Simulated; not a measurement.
# Br2O2Sc2, r2SCAN: a self-consistent calculation at fixed positions

Program: an electronic-structure code (development build), plane waves with its own PAW datasets. The cell is disordered. It was generated, and needn't be a real material.

## Input

Lengths are in Å, energies in eV and positions fractional. Keys for the starting density, mixing and convergence are left out.

```yaml
crystal:
  lattice:
    - [5.932681, -0.013865, 0.290877]
    - [-0.408859, 5.313894, -0.029884]
    - [-0.914623, 0.376598, 4.241814]
  atoms:
    - { symbol: Br, position: [0.686404, 0.127979, 0.440133] }
    - { symbol: Br, position: [0.48606, 0.888483, 0.920742] }
    - { symbol: O, position: [0.493519, 0.471429, 0.160295] }
    - { symbol: O, position: [0.415747, 0.559928, 0.571528] }
    - { symbol: Sc, position: [0.947786, 0.650277, 0.461002] }
    - { symbol: Sc, position: [0.090554, 0.190498, 0.038862] }
kpoints:
  mp_grid: { grid: [3, 4, 4], shift: [0.5, 0.5, 0.5] }
magnetization:
  spin_polarized: false
scf:
  occupations: { method: gaussian, width: 0.0158 }
  lower_state_search: "off"
hamiltonian:
  pseudopotentials: { kind: paw }
  xc: r2scan
basis:
  ecutwfc: 500
```

## Result

- Free energy: -10996.8831 eV per cell, -1832.8139 eV per atom (its zero depends on the PAW datasets)
- Energy extrapolated to zero smearing: -10996.8828 eV per cell
- Valence electrons: 48
- k-points at the start of the run: 24
- Spin: not polarised

Electrons near each atom are the smooth valence density's integral over a sphere (radii in Å: Br 1.40, O 0.95, Sc 1.40). The spheres may overlap, only waves up to 11 Å⁻¹ are summed, and the values aren't ionic charges.

| Atom | Electrons |
|---|---|
| Br 1 | 6.06 |
| Br 2 | 6.03 |
| O 3 | 5.35 |
| O 4 | 5.29 |
| Sc 5 | 9.13 |
| Sc 6 | 9.15 |

Long-wave Fourier components of the smooth valence density, as the integral over the cell of the density times exp(-iG·r), in electrons:

| h k l | d, Å | Re | Im |
|---|---|---|---|
| 1 0 0 | 5.849 | -1.98 | -0.43 |
| 0 1 0 | 5.293 | -4.89 | -0.35 |
| 0 0 1 | 4.282 | -2.00 | -5.39 |
| 1 -1 0 | 4.058 | 4.56 | 4.49 |
| 1 1 0 | 3.804 | 1.26 | -0.18 |
| 1 0 -1 | 3.744 | -3.51 | -5.43 |
| 0 1 1 | 3.478 | 4.34 | -6.59 |
| 1 -1 -1 | 3.239 | 10.5 | 10.2 |
| 1 0 1 | 3.224 | 0.56 | -8.38 |
| 0 1 -1 | 3.198 | 10.7 | -11.6 |
| 2 0 0 | 2.924 | 14.6 | 1.03 |
| 1 1 -1 | 2.902 | -2.31 | -11.5 |
| 1 1 1 | 2.789 | 1.00 | -14.1 |
| 1 -1 1 | 2.719 | 3.72 | 2.40 |

This state isn't known to be the ground state.
